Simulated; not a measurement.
# Os2As4, PBEsol +U with spin-orbit coupling: a self-consistent calculation at fixed positions

Program: an electronic-structure code (development build), plane waves with its own PAW datasets. The cell is strained, with displaced atoms. It was generated, and needn't be a real material.

## Input

Lengths are in Å, energies in eV and positions fractional. Keys for the starting density, mixing and convergence are left out.

```yaml
crystal:
  lattice:
    - [5.202189, 0.003439, 0.053959]
    - [0.003928, 5.950157, 0.019508]
    - [0.029885, 0.009459, 2.900514]
  atoms:
    - { symbol: Os, position: [0.01216, 0.992445, 0.048666], spin: 2, spin_axis: [0.0103, 0.00326, 0.99994] }
    - { symbol: Os, position: [0.489642, 0.496378, 0.492945], spin: 2, spin_axis: [0.0103, 0.00326, 0.99994] }
    - { symbol: As, position: [0.164943, 0.368992, 0.041684] }
    - { symbol: As, position: [0.810971, 0.635686, 0.991418] }
    - { symbol: As, position: [0.673738, 0.147321, 0.46063] }
    - { symbol: As, position: [0.327811, 0.871636, 0.513314] }
kpoints:
  mp_grid: { grid: [4, 3, 6], shift: [0.5, 0.0, 0.5] }
magnetization:
  noncollinear: true
  spin_orbit: true
scf:
  occupations: { method: fermi_dirac, width: 0.0547 }
hamiltonian:
  pseudopotentials: { kind: paw_fr }
  xc: pbesol
  hubbard:
    projectors: all-electron-ortho-atomic
    sites: [{ species: Os, l: d, u_eff: 0.51 }]
basis:
  ecutwfc: 420
```

## Result

- Free energy: -41810.9248 eV per cell, -6968.4875 eV per atom (its zero depends on the PAW datasets)
- Energy extrapolated to zero smearing: -41810.9247 eV per cell
- Valence electrons: 92
- k-points at the start of the run: 72
- Spin: spinor wavefunctions, with every site's spin moment under 0.01 μB

Electrons near each atom are the smooth valence density's integral over a sphere (radii in Å: Os 1.40, As 1.40). The spheres may overlap, only waves up to 11 Å⁻¹ are summed, and the values aren't ionic charges.

| Atom | Electrons |
|---|---|
| Os 1 | 15.60 |
| Os 2 | 15.67 |
| As 3 | 14.76 |
| As 4 | 14.71 |
| As 5 | 14.70 |
| As 6 | 14.86 |

Eigenvalues of the Hubbard occupation matrices (spin and orbital together):

- Os 1 5d: 0.58 0.58 0.64 0.64 0.69 0.69 0.85 0.85 0.88 0.88
- Os 2 5d: 0.59 0.59 0.65 0.65 0.69 0.69 0.85 0.85 0.87 0.87

Long-wave Fourier components of the smooth valence density, as the integral over the cell of the density times exp(-iG·r), in electrons:

| h k l | d, Å | Re | Im |
|---|---|---|---|
| 0 1 0 | 5.950 | -0.59 | -0.41 |
| 1 0 0 | 5.201 | -0.62 | -0.98 |
| 1 1 0 | 3.918 | 9.01 | -1.26 |
| 1 -1 0 | 3.914 | 8.56 | -1.42 |
| 0 2 0 | 2.975 | 12.7 | 1.74 |
| 0 0 1 | 2.900 | -0.44 | -6.72 |
| 0 1 1 | 2.614 | -12.6 | -0.12 |
| 2 0 0 | 2.601 | -5.92 | -1.76 |
| 0 1 -1 | 2.600 | -4.03 | 2.96 |
| 1 2 0 | 2.584 | 32.1 | -2.11 |
| 1 -2 0 | 2.581 | -31.1 | -4.83 |
| 1 0 1 | 2.555 | 30.9 | -1.36 |
| 1 0 -1 | 2.511 | 30.3 | 3.20 |
| 2 1 0 | 2.384 | -19.8 | -1.03 |

This state isn't known to be the ground state.
